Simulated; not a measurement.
# Ti2O2Bi2, r2SCAN: a self-consistent calculation at fixed positions

Program: an electronic-structure code (development build), plane waves with its own PAW datasets. The cell is a known structure type with other elements put in, at an estimated volume. It was generated, and needn't be a real material.

## Input

Lengths are in Å, energies in eV and positions fractional. Keys for the starting density, mixing and convergence are left out.

```yaml
crystal:
  lattice:
    - [3.832471, 0.0, 0.0]
    - [0.0, 3.528869, 0.0]
    - [0.0, 0.0, 8.631409]
  atoms:
    - { symbol: Ti, position: [0.25, 0.75, 0.1108] }
    - { symbol: Ti, position: [0.75, 0.25, 0.8892] }
    - { symbol: O, position: [0.25, 0.25, 0.945] }
    - { symbol: O, position: [0.75, 0.75, 0.055] }
    - { symbol: Bi, position: [0.25, 0.25, 0.328] }
    - { symbol: Bi, position: [0.75, 0.75, 0.672] }
kpoints:
  mp_grid: { grid: [5, 5, 2], shift: [0.5, 0.0, 0.0] }
magnetization:
  spin_polarized: false
scf:
  occupations: { method: fermi_dirac }
  lower_state_search: "off"
hamiltonian:
  pseudopotentials: { kind: paw }
  xc: r2scan
basis:
  ecutwfc: 500
```

## Result

- Free energy: -30970.5390 eV per cell, -5161.7565 eV per atom (its zero depends on the PAW datasets)
- Energy extrapolated to zero smearing: -30970.4452 eV per cell
- Valence electrons: 66
- k-points at the start of the run: 18
- Spin: not polarised

Electrons near each atom are the smooth valence density's integral over a sphere (radii in Å: Ti 1.40, O 0.95, Bi 1.40). The spheres may overlap, only waves up to 11 Å⁻¹ are summed, and the values aren't ionic charges.

| Atom | Electrons |
|---|---|
| Ti 1 | 11.30 |
| Ti 2 | 11.30 |
| O 3 | 5.75 |
| O 4 | 5.75 |
| Bi 5 | 13.01 |
| Bi 6 | 13.01 |

Long-wave Fourier components of the smooth valence density, as its integral over the cell times exp(-iG·r), in electrons:

| h k l | d, Å | Re | Im |
|---|---|---|---|
| 0 0 1 | 8.631 | 15.0 | 0.00 |
| 0 0 2 | 4.316 | -0.77 | 0.00 |
| 1 0 1 | 3.503 | -23.4 | 0.00 |
| 1 0 -1 | 3.503 | 23.4 | 0.00 |
| 0 1 1 | 3.266 | -2.13 | 0.00 |
| 0 1 -1 | 3.266 | 2.13 | 0.00 |
| 0 0 3 | 2.877 | 12.3 | 0.00 |
| 1 0 2 | 2.866 | 4.25 | 0.00 |
| 1 0 -2 | 2.866 | -4.25 | 0.00 |
| 0 1 2 | 2.732 | 30.2 | 0.00 |
| 0 1 -2 | 2.732 | -30.2 | 0.00 |
| 1 1 0 | 2.596 | -8.62 | 0.00 |
| 1 -1 0 | 2.596 | 8.62 | 0.00 |
| 1 1 1 | 2.486 | 7.96 | 0.00 |

This state isn't known to be the ground state.
